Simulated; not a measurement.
# NiBaTe2O5, a composed functional: a self-consistent calculation at fixed positions

Program: an electronic-structure code (development build), plane waves with its own PAW datasets. The cell is a known structure type with other elements put in, then strained and with its atoms displaced. It was generated, and needn't be a real material.

## Input

Lengths are in Å, energies in eV and positions fractional. Keys for the starting density, mixing and convergence are left out.

```yaml
crystal:
  lattice:
    - [-0.001889, 6.052383, -0.036175]
    - [3.849532, -0.001232, 0.021931]
    - [1.890757, 3.061149, -5.849722]
  atoms:
    - { symbol: Ni, position: [0.489437, 0.488686, 0.001811] }
    - { symbol: Ba, position: [0.995719, 0.007849, 0.996751] }
    - { symbol: Te, position: [0.72124, 0.20894, 0.595487] }
    - { symbol: Te, position: [0.294595, 0.790441, 0.399264] }
    - { symbol: O, position: [0.088531, 0.324762, 0.342946] }
    - { symbol: O, position: [0.560704, 0.306878, 0.330015] }
    - { symbol: O, position: [0.898377, 0.659394, 0.668715] }
    - { symbol: O, position: [0.430454, 0.673667, 0.641529] }
    - { symbol: O, position: [0.501463, 0.018092, 0.995955] }
kpoints:
  mp_grid: { grid: [4, 5, 3], shift: [0.0, 0.0, 0.5] }
magnetization:
  spin_polarized: false
scf:
  occupations: { method: gaussian, width: 0.0481 }
  lower_state_search: "off"
hamiltonian:
  pseudopotentials: { kind: paw }
  xc:
    exchange: { pbe: { weight: 1.0, kappa: 0.798, mu: 0.2474 } }
    correlation: { pbe: { weight: 1.0, beta: 0.0484 } }
total_charge: -2
basis:
  ecutwfc: 420
```

## Result

- Free energy: -28689.3647 eV per cell, -3187.7072 eV per atom (its zero depends on the PAW datasets)
- Energy extrapolated to zero smearing: -28689.3629 eV per cell
- Valence electrons: 92
- k-points at the start of the run: 31
- Spin: not polarised

Electrons near each atom are the smooth valence density's integral over a sphere (radii in Å: Ni 1.38, Ba 1.40, Te 1.40, O 0.95). The spheres may overlap, only waves up to 11 Å⁻¹ are summed, and the values aren't ionic charges.

| Atom | Electrons |
|---|---|
| Ni 1 | 18.01 |
| Ba 2 | 7.48 |
| Te 3 | 14.19 |
| Te 4 | 14.16 |
| O 5 | 5.68 |
| O 6 | 5.60 |
| O 7 | 5.64 |
| O 8 | 5.63 |
| O 9 | 5.74 |

Long-wave Fourier components of the smooth valence density, as its integral over the cell times exp(-iG·r), in electrons:

| h k l | d, Å | Re | Im |
|---|---|---|---|
| 0 0 1 | 5.842 | -4.69 | -0.59 |
| 1 0 1 | 5.401 | -25.7 | 0.69 |
| 1 0 0 | 5.348 | -22.1 | -0.44 |
| 0 1 0 | 3.668 | -8.83 | -2.35 |
| 0 1 1 | 3.644 | -7.78 | -2.15 |
| 1 0 2 | 3.293 | 2.85 | -0.88 |
| 1 0 -1 | 3.257 | 2.18 | -1.99 |
| 1 -1 0 | 3.249 | -5.63 | 0.76 |
| 1 1 1 | 3.247 | -4.16 | 3.13 |
| 2 0 1 | 3.026 | 22.2 | -1.21 |
| 0 0 2 | 2.921 | 19.8 | -0.05 |
| 1 -1 1 | 2.859 | 26.1 | -1.66 |
| 1 1 0 | 2.842 | 26.3 | 1.44 |
| 1 1 2 | 2.834 | 24.3 | -0.22 |

This state isn't known to be the ground state.
